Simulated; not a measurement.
# NiAg2O2, PBEsol +U with spin-orbit coupling: a self-consistent calculation at fixed positions

Program: an electronic-structure code (development build), plane waves with its own PAW datasets. The cell is strained, with displaced atoms. It was generated, and needn't be a real material.

## Input

Lengths are in Å, energies in eV and positions fractional. Keys for the starting density, mixing and convergence are left out.

```yaml
crystal:
  lattice:
    - [2.927981, -0.013881, 0.005208]
    - [-1.476012, 2.567027, -0.015505]
    - [-1.453707, 0.819428, 7.814438]
  atoms:
    - { symbol: Ni, position: [0.007957, 0.985482, 0.004984], spin: 2, spin_axis: [-0.57358, -0.75599, 0.31542] }
    - { symbol: Ag, position: [0.208383, 0.765293, 0.635992] }
    - { symbol: Ag, position: [0.777658, 0.199842, 0.364279] }
    - { symbol: O, position: [0.340309, 0.5965, 0.126113] }
    - { symbol: O, position: [0.620709, 0.364481, 0.871306] }
kpoints:
  mp_grid: { grid: [7, 7, 3], shift: [0.5, 0.5, 0.0] }
magnetization:
  noncollinear: true
  spin_orbit: true
scf:
  occupations: { method: fermi_dirac, width: 0.0134 }
hamiltonian:
  pseudopotentials: { kind: paw_fr }
  xc: pbesol
  hubbard:
    projectors: all-electron-ortho-atomic
    sites: [{ species: Ni, l: d, u_eff: 4.77 }]
basis:
  ecutwfc: 420
```

## Result

- Free energy: -21971.1417 eV per cell, -4394.2283 eV per atom (its zero depends on the PAW datasets)
- Energy extrapolated to zero smearing: -21971.1413 eV per cell
- Valence electrons: 68
- k-points at the start of the run: 147
- Spin: spinor wavefunctions
- Total spin moment of the cell: about (-0.6, -0.8, 0.3) μB

Electrons near each atom are the smooth valence density's integral over a sphere (radii in Å: Ni 1.38, Ag 1.40, O 0.95). The spheres may overlap, only waves up to 11 Å⁻¹ are summed, and the values aren't ionic charges. The spin moments are the program's own, under a smooth weight round each atom that overlaps its neighbours', so an atom can show some of a neighbour's spin and they needn't add up to the total.

| Atom | Electrons | Spin moment (x, y, z), μB |
|---|---|---|
| Ni 1 | 18.35 | -0.68, -0.90, 0.38 |
| Ag 2 | 18.05 | 0.01, 0.01, -0.01 |
| Ag 3 | 18.07 | 0.01, 0.01, 0.00 |
| O 4 | 5.62 | -0.03, -0.04, 0.02 |
| O 5 | 5.57 | 0.00, 0.00, 0.00 |

Eigenvalues of the Hubbard occupation matrices (spin and orbital together):

- Ni 1 3d: 0.25 0.27 0.86 0.91 0.99 0.99 0.99 0.99 0.99 0.99

Long-wave Fourier components of the smooth valence density, as the integral over the cell of the density times exp(-iG·r), in electrons:

| h k l | d, Å | Re | Im |
|---|---|---|---|
| 0 0 1 | 7.821 | 1.76 | -0.45 |
| 0 0 2 | 3.910 | 10.7 | -0.93 |
| 0 0 3 | 2.607 | 25.3 | -1.36 |
| 0 1 0 | 2.548 | 11.0 | 0.92 |
| 1 -1 -1 | 2.535 | 12.8 | -1.71 |
| 1 0 0 | 2.516 | 12.1 | -1.01 |
| 1 -1 0 | 2.498 | -7.85 | -0.41 |
| 0 1 1 | 2.496 | -6.83 | -1.34 |
| 1 0 -1 | 2.475 | -5.80 | -0.98 |
| 0 1 -1 | 2.355 | 16.7 | 1.97 |
| 1 -1 -2 | 2.333 | 15.2 | -1.49 |
| 1 0 1 | 2.322 | 16.5 | -1.37 |
| 1 -1 1 | 2.250 | 33.6 | -3.09 |
| 0 1 2 | 2.238 | 34.1 | 2.94 |

This state isn't known to be the ground state.
